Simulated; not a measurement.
# Ir2P, a composed functional: a self-consistent calculation at fixed positions

Program: an electronic-structure code (development build), plane waves with its own PAW datasets. The cell is a slab in vacuum. It was generated, and needn't be a real material.

## Input

Lengths are in Å, energies in eV and positions fractional. Keys for the starting density, mixing and convergence are left out.

```yaml
crystal:
  lattice:
    - [3.85131, 0.0, 0.0]
    - [2.113607, 3.278699, 0.0]
    - [0.0, 0.0, 18.56112127]
  atoms:
    - { symbol: Ir, position: [0.530653, 0.446871, 0.54205353] }
    - { symbol: Ir, position: [0.810156, 0.843834, 0.45794647] }
    - { symbol: P, position: [0.169927, 0.155404, 0.5033492] }
kpoints:
  mp_grid: { grid: [6, 6, 1], shift: [0.0, 0.0, 0.0] }
magnetization:
  spin_polarized: false
scf:
  occupations: { method: fermi_dirac, width: 0.0157 }
  lower_state_search: "off"
hamiltonian:
  pseudopotentials: { kind: paw }
  xc: { exchange: r2scan, correlation: pbesol }
efield:
  axis: 3
  dipole_correction: true
basis:
  ecutwfc: 500
```

## Result

- Free energy: -24682.7394 eV per cell, -8227.5798 eV per atom (its zero depends on the PAW datasets)
- Energy extrapolated to zero smearing: -24682.7373 eV per cell
- Valence electrons: 39
- k-points at the start of the run: 20
- Spin: not polarised

Electrons near each atom are the smooth valence density's integral over a sphere (radii in Å: Ir 1.40, P 1.39). The spheres may overlap, only waves up to 11 Å⁻¹ are summed, and the values aren't ionic charges.

| Atom | Electrons |
|---|---|
| Ir 1 | 16.24 |
| Ir 2 | 16.16 |
| P 3 | 5.72 |

Long-wave Fourier components of the smooth valence density, as its integral over the cell times exp(-iG·r), in electrons:

| h k l | d, Å | Re | Im |
|---|---|---|---|
| 0 0 1 | 18.561 | -37.2 | 0.10 |
| 0 0 2 | 9.281 | 32.1 | -0.19 |
| 0 0 3 | 6.187 | -24.7 | 0.25 |
| 0 0 4 | 4.640 | 16.5 | -0.27 |
| 0 0 5 | 3.712 | -8.58 | 0.26 |
| 1 1 0 | 3.403 | 3.66 | 8.72 |
| 1 1 1 | 3.347 | -1.51 | -3.90 |
| 1 1 -1 | 3.347 | -5.44 | -12.7 |
| 0 1 0 | 3.279 | -2.97 | 3.62 |
| 1 0 0 | 3.237 | -5.58 | 10.2 |
| 0 1 1 | 3.229 | 6.07 | -7.56 |
| 0 1 -1 | 3.229 | -0.44 | 0.70 |
| 1 1 2 | 3.195 | -0.70 | -1.10 |
| 1 1 -2 | 3.195 | 6.60 | 15.2 |

This state isn't known to be the ground state.
